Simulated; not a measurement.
# Cr4, a composed functional: a self-consistent calculation at fixed positions

Program: an electronic-structure code (development build), plane waves with its own PAW datasets. The cell is a known structure type with other elements put in, at an estimated volume. It was generated, and needn't be a real material.

## Input

Lengths are in Å, energies in eV and positions fractional. Keys for the starting density, mixing and convergence are left out.

```yaml
crystal:
  lattice:
    - [-1.990452, 0.0, 3.373446]
    - [0.0, -3.986198, 0.0]
    - [1.990452, 0.0, 3.373446]
  atoms:
    - { symbol: Cr, position: [0.1525, 0.9215, 0.1525], spin: 3.0 }
    - { symbol: Cr, position: [0.6525, 0.5785, 0.6525], spin: 3.0 }
    - { symbol: Cr, position: [0.8475, 0.0785, 0.8475], spin: 3.0 }
    - { symbol: Cr, position: [0.3475, 0.4215, 0.3475], spin: 3.0 }
kpoints:
  mp_grid: { grid: [5, 5, 5], shift: [0, 0, 0] }
magnetization:
  spin_polarized: true
scf:
  occupations: { method: fermi_dirac }
hamiltonian:
  pseudopotentials: { kind: paw }
  xc:
    exchange: pbe
    correlation: pbe
    exx: [{ coeff: 0.336, omega: 0.717 }, { coeff: 0.036 }]
basis:
  ecutwfc: 420
```

## Result

- Free energy: -13501.2726 eV per cell, -3375.3182 eV per atom (its zero depends on the PAW datasets)
- Energy extrapolated to zero smearing: -13501.2581 eV per cell
- Valence electrons: 56
- k-points at the start of the run: 27
- Spin: collinear
- Total spin moment of the cell: about 0.0 μB

Electrons near each atom are the smooth valence density's integral over a sphere (radii in Å: Cr 1.40). The spheres may overlap, only waves up to 11 Å⁻¹ are summed, and the values aren't ionic charges. The spin moments are the program's own, from other spheres that don't overlap.

| Atom | Electrons | Spin moment, μB |
|---|---|---|
| Cr 1 | 13.97 | 2.83 |
| Cr 2 | 13.97 | 2.83 |
| Cr 3 | 13.97 | -2.83 |
| Cr 4 | 13.97 | -2.83 |

Long-wave Fourier components of the smooth valence density, as its integral over the cell times exp(-iG·r), in electrons:

| h k l | d, Å | Re | Im |
|---|---|---|---|
| 1 0 1 | 3.373 | -13.8 | 0.00 |
| 0 1 1 | 2.599 | 17.2 | 0.00 |
| 0 1 -1 | 2.599 | 17.2 | 0.00 |
| 1 1 0 | 2.599 | 17.2 | 0.00 |
| 1 -1 0 | 2.599 | 17.2 | 0.00 |
| 1 1 1 | 2.575 | 14.9 | 0.00 |
| 1 -1 1 | 2.575 | -14.9 | 0.00 |
| 0 2 0 | 1.993 | 14.8 | 0.00 |
| 1 0 -1 | 1.990 | 26.6 | 0.00 |
| 1 1 2 | 1.758 | -19.3 | 0.00 |
| 1 -1 2 | 1.758 | -19.3 | 0.00 |
| 2 1 1 | 1.758 | -19.3 | 0.00 |
| 2 -1 1 | 1.758 | -19.3 | 0.00 |
| 0 2 1 | 1.723 | 15.2 | 0.00 |

This state isn't known to be the ground state.
